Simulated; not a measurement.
# DyBrH, PBE: a self-consistent calculation at fixed positions

Program: an electronic-structure code (development build), plane waves with its own PAW datasets. The system is an isolated atom, molecule or cluster in a periodic box.

## Input

Lengths are in Å, energies in eV and positions fractional. Keys for the starting density, mixing and convergence are left out.

```yaml
crystal:
  lattice:
    - [9.586248, 0.0, 0.0]
    - [0.0, 12.637542, 0.0]
    - [0.0, 0.0, 9.182584]
  atoms:
    - { symbol: Dy, position: [0.486198871, 0.521126386, 0.48513712], spin: 5 }
    - { symbol: Br, position: [0.589369965, 0.311484734, 0.571318733] }
    - { symbol: H, position: [0.410630035, 0.688515266, 0.428681267] }
kpoints:
  mp_grid: { grid: [1, 1, 1], shift: [0.0, 0.0, 0.0] }
magnetization:
  spin_polarized: true
scf:
  occupations: { method: fermi_dirac, width: 0.0183 }
hamiltonian:
  pseudopotentials: { kind: paw }
  xc: pbe
basis:
  ecutwfc: 420
```

## Result

- Free energy: -13404.0886 eV per cell, -4468.0295 eV per atom (its zero depends on the PAW datasets)
- Energy extrapolated to zero smearing: -13404.0785 eV per cell
- Valence electrons: 28
- k-points at the start of the run: 1
- Spin: collinear
- Total spin moment of the cell: about 4.4 μB

Electrons near each atom are the smooth valence density's integral over a sphere (radii in Å: Dy 1.40, Br 1.40, H 0.66). The spheres may overlap, only waves up to 11 Å⁻¹ are summed, and the values aren't ionic charges. The spin moments are the program's own, from other spheres that don't overlap.

| Atom | Electrons | Spin moment, μB |
|---|---|---|
| Dy 1 | 17.72 | 4.11 |
| Br 2 | 6.03 | -0.01 |
| H 3 | 0.58 | 0.00 |

Long-wave Fourier components of the smooth valence density, as its integral over the cell times exp(-iG·r), in electrons:

| h k l | d, Å | Re | Im |
|---|---|---|---|
| 0 1 0 | 12.637 | -21.6 | -2.85 |
| 1 0 0 | 9.586 | -25.0 | 1.33 |
| 0 0 1 | 9.183 | -25.3 | 0.66 |
| 1 1 0 | 7.638 | 24.0 | 2.17 |
| 1 -1 0 | 7.638 | 15.9 | -1.28 |
| 0 1 1 | 7.429 | 23.3 | 2.71 |
| 0 1 -1 | 7.429 | 16.7 | 1.19 |
| 1 0 1 | 6.631 | 21.0 | -1.03 |
| 1 0 -1 | 6.631 | 24.7 | -0.66 |
| 0 2 0 | 6.319 | 11.2 | -1.03 |
| 1 1 1 | 5.872 | -23.8 | -1.59 |
| 1 1 -1 | 5.872 | -20.1 | -1.68 |
| 1 -1 1 | 5.872 | -11.9 | -1.35 |
| 1 -1 -1 | 5.872 | -18.7 | 2.30 |

This state isn't known to be the ground state.
